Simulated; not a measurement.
# YBr4Mo2, a composed functional: a self-consistent calculation at fixed positions

Program: an electronic-structure code (development build), plane waves with its own PAW datasets. The cell is a known structure type with other elements put in, at an estimated volume. It was generated, and needn't be a real material.

## Input

Lengths are in Å, energies in eV and positions fractional. Keys for the starting density, mixing and convergence are left out.

```yaml
crystal:
  lattice:
    - [-3.831821, 3.831821, 3.130767]
    - [3.831821, -3.831821, 3.130767]
    - [3.831821, 3.831821, -3.130767]
  atoms:
    - { symbol: "Y", position: [0.0, 0.0, 0.0] }
    - { symbol: Br, position: [0.303, 0.303, 0.606] }
    - { symbol: Br, position: [0.303, 0.697, 0.0] }
    - { symbol: Br, position: [0.697, 0.697, 0.394] }
    - { symbol: Br, position: [0.697, 0.303, 0.0] }
    - { symbol: Mo, position: [0.75, 0.25, 0.5] }
    - { symbol: Mo, position: [0.25, 0.75, 0.5] }
kpoints:
  mp_grid: { grid: [4, 4, 4], shift: [0.0, 0.0, 0.0] }
magnetization:
  spin_polarized: false
scf:
  occupations: { method: cold, width: 0.0252 }
  lower_state_search: "off"
hamiltonian:
  pseudopotentials: { kind: paw }
  xc:
    exchange: { pbe: { weight: 1.0, kappa: 0.717, mu: 0.181 } }
    correlation: { pbe: { weight: 1.0, beta: 0.0526 } }
basis:
  ecutwfc: 420
```

## Result

- Free energy: -24753.7131 eV per cell, -3536.2447 eV per atom (its zero depends on the PAW datasets)
- Energy extrapolated to zero smearing: -24753.7133 eV per cell
- Valence electrons: 67
- k-points at the start of the run: 13
- Spin: not polarised

Electrons near each atom are the smooth valence density's integral over a sphere (radii in Å: Y 1.40, Br 1.40, Mo 1.40). The spheres may overlap, only waves up to 11 Å⁻¹ are summed, and the values aren't ionic charges.

| Atom | Electrons |
|---|---|
| Y 1 | 8.55 |
| Br 2 | 6.01 |
| Br 3 | 6.01 |
| Br 4 | 6.01 |
| Br 5 | 6.01 |
| Mo 6 | 12.15 |
| Mo 7 | 12.15 |

Long-wave Fourier components of the smooth valence density, as its integral over the cell times exp(-iG·r), in electrons:

| h k l | d, Å | Re | Im |
|---|---|---|---|
| 0 0 1 | 5.419 | -12.5 | 0.00 |
| 1 -1 0 | 5.419 | -12.5 | 0.00 |
| 0 1 0 | 4.849 | 1.17 | 0.00 |
| 0 1 -1 | 4.849 | 1.17 | 0.00 |
| 1 0 0 | 4.849 | 1.17 | 0.00 |
| 1 0 -1 | 4.849 | 1.17 | 0.00 |
| 1 -1 1 | 3.832 | 12.6 | 0.00 |
| 1 -1 -1 | 3.832 | 12.6 | 0.00 |
| 1 1 -1 | 3.131 | 1.82 | 0.00 |
| 0 1 1 | 3.006 | 7.97 | 0.00 |
| 0 1 -2 | 3.006 | 7.97 | 0.00 |
| 1 0 1 | 3.006 | 7.97 | 0.00 |
| 1 0 -2 | 3.006 | 7.97 | 0.00 |
| 1 -2 0 | 3.006 | 7.97 | 0.00 |

This state isn't known to be the ground state.
